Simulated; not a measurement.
# H2Cl2, HSE06: a self-consistent calculation at fixed positions

Program: an electronic-structure code (development build), plane waves with its own PAW datasets. The cell is a known structure type with other elements put in, at an estimated volume. It was generated, and needn't be a real material.

## Input

Lengths are in Å, energies in eV and positions fractional. Keys for the starting density, mixing and convergence are left out.

```yaml
crystal:
  lattice:
    - [-2.590482, 0.0, 2.914292]
    - [0.0, -5.346678, 0.0]
    - [2.590482, 0.0, 2.914292]
  atoms:
    - { symbol: H, position: [0.925, 0.821, 0.075] }
    - { symbol: H, position: [0.075, 0.321, 0.925] }
    - { symbol: Cl, position: [0.75, 0.0, 0.25] }
    - { symbol: Cl, position: [0.25, 0.5, 0.75] }
kpoints:
  mp_grid: { grid: [3, 2, 3], shift: [0, 0, 0] }
magnetization:
  spin_polarized: false
scf:
  occupations: { method: fermi_dirac }
hamiltonian:
  pseudopotentials: { kind: paw }
  xc: hse06
basis:
  ecutwfc: 420
```

## Result

The hybrid ran on the mesh above. Its free energy and density were then corrected to a 5×4×5 mesh, by adding the change that a PBE run showed between the two meshes.

- Free energy: -2194.0948 eV per cell, -548.5237 eV per atom (its zero depends on the PAW datasets)
- Valence electrons: 16
- k-points at the start of the run: 8
- Spin: not polarised

Electrons near each atom are the smooth valence density's integral over a sphere (radii in Å: H 0.66, Cl 1.28). The spheres may overlap, only waves up to 11 Å⁻¹ are summed, and the values aren't ionic charges.

| Atom | Electrons |
|---|---|
| H 1 | 0.72 |
| H 2 | 0.72 |
| Cl 3 | 6.33 |
| Cl 4 | 6.33 |

Long-wave Fourier components of the smooth valence density, as its integral over the cell times exp(-iG·r), in electrons:

| h k l | d, Å | Re | Im |
|---|---|---|---|
| 0 0 1 | 3.872 | 1.19 | 0.00 |
| 1 0 0 | 3.872 | 1.19 | 0.00 |
| 0 1 1 | 3.136 | 0.52 | -7.65 |
| 0 1 -1 | 3.136 | -0.52 | 7.65 |
| 1 1 0 | 3.136 | -0.52 | 7.65 |
| 1 -1 0 | 3.136 | 0.52 | 7.65 |
| 1 0 1 | 2.914 | 7.54 | 0.00 |
| 0 2 0 | 2.673 | 5.35 | 0.90 |
| 1 0 -1 | 2.591 | -5.03 | 0.00 |
| 1 1 -1 | 2.331 | -0.47 | 0.44 |
| 1 -1 -1 | 2.331 | 0.47 | 0.44 |
| 0 2 1 | 2.200 | -0.38 | 0.43 |
| 0 2 -1 | 2.200 | -0.38 | 0.43 |
| 1 2 0 | 2.200 | -0.38 | 0.43 |

This state isn't known to be the ground state.
